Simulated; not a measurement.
# La4F12, r2SCAN: a self-consistent calculation at fixed positions

Program: an electronic-structure code (development build), plane waves with its own PAW datasets. The cell is a slab in vacuum. It was generated, and needn't be a real material.

## Input

Lengths are in Å, energies in eV and positions fractional. Keys for the starting density, mixing and convergence are left out.

```yaml
crystal:
  lattice:
    - [4.123544, 0.0, 0.0]
    - [2.059329, -3.569857, 0.0]
    - [0.0, 0.0, 21.720481]
  atoms:
    - { symbol: La, position: [0.29402, 0.346235, 0.143132] }
    - { symbol: La, position: [0.338571, 0.297708, 0.471536] }
    - { symbol: La, position: [0.657808, 0.699422, 0.310832] }
    - { symbol: La, position: [0.687489, 0.635441, 0.642109] }
    - { symbol: F, position: [0.011651, 0.02669, 0.140532] }
    - { symbol: F, position: [0.987104, 0.958407, 0.475177] }
    - { symbol: F, position: [0.991373, 0.024552, 0.298994] }
    - { symbol: F, position: [0.012382, 0.021658, 0.649904] }
    - { symbol: F, position: [0.336191, 0.326593, 0.251485] }
    - { symbol: F, position: [0.354368, 0.315018, 0.582281] }
    - { symbol: F, position: [0.624905, 0.744554, 0.071781] }
    - { symbol: F, position: [0.657743, 0.644884, 0.417104] }
    - { symbol: F, position: [0.289914, 0.355081, 0.027203] }
    - { symbol: F, position: [0.296761, 0.326429, 0.360493] }
    - { symbol: F, position: [0.644612, 0.701076, 0.198608] }
    - { symbol: F, position: [0.658466, 0.674386, 0.536414] }
kpoints:
  mp_grid: { grid: [5, 5, 1], shift: [0.5, 0.0, 0.0] }
magnetization:
  spin_polarized: false
scf:
  occupations: { method: gaussian, width: 0.1168 }
  lower_state_search: "off"
hamiltonian:
  pseudopotentials: { kind: paw }
  xc: r2scan
basis:
  ecutwfc: 500
```

## Result

- Free energy: -34803.4858 eV per cell, -2175.2179 eV per atom (its zero depends on the PAW datasets)
- Energy extrapolated to zero smearing: -34803.4414 eV per cell
- Valence electrons: 128
- k-points at the start of the run: 13
- Spin: not polarised

Electrons near each atom are the smooth valence density's integral over a sphere (radii in Å: La 1.40, F 0.96). The spheres may overlap, only waves up to 11 Å⁻¹ are summed, and the values aren't ionic charges.

| Atom | Electrons |
|---|---|
| La 1 | 8.12 |
| La 2 | 8.08 |
| La 3 | 8.12 |
| La 4 | 8.22 |
| F 5 | 6.80 |
| F 6 | 6.79 |
| F 7 | 6.78 |
| F 8 | 6.79 |
| F 9 | 6.77 |
| F 10 | 6.75 |
| F 11 | 6.58 |
| F 12 | 6.78 |
| F 13 | 6.49 |
| F 14 | 6.77 |
| F 15 | 6.76 |
| F 16 | 6.76 |

Long-wave Fourier components of the smooth valence density, as its integral over the cell times exp(-iG·r), in electrons:

| h k l | d, Å | Re | Im |
|---|---|---|---|
| 0 0 1 | 21.721 | -31.1 | -41.1 |
| 0 0 2 | 10.860 | 5.81 | -24.2 |
| 0 0 3 | 7.240 | 2.84 | 1.15 |
| 0 0 4 | 5.430 | -8.01 | -4.18 |
| 0 0 5 | 4.344 | -5.86 | -11.6 |
| 0 0 6 | 3.620 | 12.1 | 11.8 |
| 1 0 0 | 3.572 | -9.52 | -2.77 |
| 0 1 0 | 3.570 | -5.97 | -0.68 |
| 1 1 0 | 3.570 | -15.2 | -2.98 |
| 1 0 1 | 3.525 | -3.70 | -0.36 |
| 1 0 -1 | 3.525 | 4.91 | -10.9 |
| 0 1 1 | 3.523 | -1.05 | 0.49 |
| 0 1 -1 | 3.523 | 2.21 | -4.32 |
| 1 1 1 | 3.522 | -0.07 | 11.6 |

This state isn't known to be the ground state.
